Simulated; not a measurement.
# Os4Ti4, a composed functional: a self-consistent calculation at fixed positions

Program: an electronic-structure code (development build), plane waves with its own PAW datasets. The cell is strained, with displaced atoms. It was generated, and needn't be a real material.

## Input

Lengths are in Å, energies in eV and positions fractional. Keys for the starting density, mixing and convergence are left out.

```yaml
crystal:
  lattice:
    - [3.05761, 3.088064, -3.254005]
    - [-3.119986, 3.084445, 3.18801]
    - [2.984474, -0.064185, 3.116684]
  atoms:
    - { symbol: Os, position: [0.999643, 0.045623, 0.024594] }
    - { symbol: Os, position: [0.514589, 0.503336, 0.033861] }
    - { symbol: Os, position: [0.758764, 0.272839, 0.491295] }
    - { symbol: Os, position: [0.234687, 0.735404, 0.518285] }
    - { symbol: Ti, position: [0.249705, 0.241101, 0.506471] }
    - { symbol: Ti, position: [0.701611, 0.73342, 0.504361] }
    - { symbol: Ti, position: [0.463409, 0.001952, 0.043724] }
    - { symbol: Ti, position: [0.029258, 0.493887, 0.95144] }
kpoints:
  mp_grid: { grid: [4, 4, 4], shift: [0.0, 0.0, 0.0] }
magnetization:
  spin_polarized: false
scf:
  occupations: { method: fermi_dirac }
  lower_state_search: "off"
hamiltonian:
  pseudopotentials: { kind: paw }
  xc: { exchange: { rpbe: 0.29, pbe: 0.71 }, correlation: lyp }
basis:
  ecutwfc: 420
```

## Result

- Free energy: -55508.4238 eV per cell, -6938.5530 eV per atom (its zero depends on the PAW datasets)
- Energy extrapolated to zero smearing: -55508.3758 eV per cell
- Valence electrons: 112
- k-points at the start of the run: 36
- Spin: not polarised

Electrons near each atom are the smooth valence density's integral over a sphere (radii in Å: Os 1.40, Ti 1.40). The spheres may overlap, only waves up to 11 Å⁻¹ are summed, and the values aren't ionic charges.

| Atom | Electrons |
|---|---|
| Os 1 | 15.04 |
| Os 2 | 15.09 |
| Os 3 | 15.04 |
| Os 4 | 15.10 |
| Ti 5 | 11.42 |
| Ti 6 | 11.39 |
| Ti 7 | 11.31 |
| Ti 8 | 11.65 |

Long-wave Fourier components of the smooth valence density, as its integral over the cell times exp(-iG·r), in electrons:

| h k l | d, Å | Re | Im |
|---|---|---|---|
| 0 1 0 | 5.074 | -4.07 | -3.91 |
| 1 0 0 | 5.074 | -0.81 | -3.25 |
| 1 -1 0 | 4.459 | -0.19 | 2.68 |
| 0 0 1 | 4.310 | -1.08 | -2.79 |
| 1 0 -1 | 3.366 | -0.94 | -7.05 |
| 0 1 -1 | 3.285 | 4.40 | 0.93 |
| 0 1 1 | 3.285 | 0.57 | -6.90 |
| 1 0 1 | 3.209 | 2.95 | 3.03 |
| 1 -1 -1 | 3.167 | 9.07 | 5.51 |
| 1 1 0 | 3.085 | 7.64 | -7.84 |
| 1 -1 1 | 3.035 | 6.85 | -2.05 |
| 1 -2 0 | 2.678 | 2.62 | 1.52 |
| 2 -1 0 | 2.678 | -4.54 | 8.43 |
| 1 1 -1 | 2.545 | 1.25 | 2.47 |

This state isn't known to be the ground state.
